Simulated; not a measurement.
# Re2Ga2Si2, a composed functional: a self-consistent calculation at fixed positions

Program: an electronic-structure code (development build), plane waves with its own PAW datasets. The cell is strained, with displaced atoms. It was generated, and needn't be a real material.

## Input

Lengths are in Å, energies in eV and positions fractional. Keys for the starting density, mixing and convergence are left out.

```yaml
crystal:
  lattice:
    - [3.257762, -0.013929, 0.0386]
    - [-0.013929, 3.273495, 0.008326]
    - [0.097327, 0.020993, 8.239787]
  atoms:
    - { symbol: Re, position: [0.725164, 0.783655, 0.731943], spin: 2.0 }
    - { symbol: Re, position: [0.244691, 0.243876, 0.26156], spin: 2.0 }
    - { symbol: Ga, position: [0.240523, 0.246641, 0.911028] }
    - { symbol: Ga, position: [0.771028, 0.73072, 0.088232] }
    - { symbol: Si, position: [0.74966, 0.743663, 0.416051] }
    - { symbol: Si, position: [0.249804, 0.227539, 0.594414] }
kpoints:
  mp_grid: { grid: [3, 3, 1], shift: [0, 0, 0] }
magnetization:
  spin_polarized: true
scf:
  occupations: { method: fermi_dirac, width: 0.0101 }
hamiltonian:
  pseudopotentials: { kind: paw }
  xc:
    exchange: pbe
    correlation: pbe
    exx: { coeff: 0.243, omega: 0.185 }
basis:
  ecutwfc: 420
```

## Result

The hybrid ran on the mesh above. Its free energy and density were then corrected to a 6×6×3 mesh, by adding the change that a PBE run showed between the two meshes.

- Free energy: -30579.5648 eV per cell, -5096.5941 eV per atom (its zero depends on the PAW datasets)
- Valence electrons: 64
- k-points at the start of the run: 5
- Spin: collinear, with every site's spin moment under 0.01 μB

Electrons near each atom are the smooth valence density's integral over a sphere (radii in Å: Re 1.40, Ga 1.40, Si 1.40). The spheres may overlap, only waves up to 11 Å⁻¹ are summed, and the values aren't ionic charges.

| Atom | Electrons |
|---|---|
| Re 1 | 13.82 |
| Re 2 | 13.71 |
| Ga 3 | 12.32 |
| Ga 4 | 12.31 |
| Si 5 | 3.65 |
| Si 6 | 3.79 |

Long-wave Fourier components of the smooth valence density, as its integral over the cell times exp(-iG·r), in electrons:

| h k l | d, Å | Re | Im |
|---|---|---|---|
| 0 0 1 | 8.238 | 12.5 | 0.17 |
| 0 0 2 | 4.119 | -10.1 | -0.96 |
| 0 1 0 | 3.273 | 1.49 | -0.25 |
| 1 0 0 | 3.257 | 0.71 | -0.16 |
| 1 0 1 | 3.054 | -4.21 | -2.36 |
| 0 1 1 | 3.047 | -6.82 | 1.88 |
| 0 1 -1 | 3.037 | 4.56 | -2.68 |
| 1 0 -1 | 3.005 | 7.28 | 1.53 |
| 0 0 3 | 2.746 | 2.64 | 0.23 |
| 1 0 2 | 2.585 | 17.8 | 0.03 |
| 0 1 2 | 2.569 | 14.3 | 1.01 |
| 0 1 -2 | 2.556 | -18.3 | -0.30 |
| 1 0 -2 | 2.526 | -14.6 | 0.53 |
| 1 -1 0 | 2.319 | 27.1 | 0.37 |

This state isn't known to be the ground state.
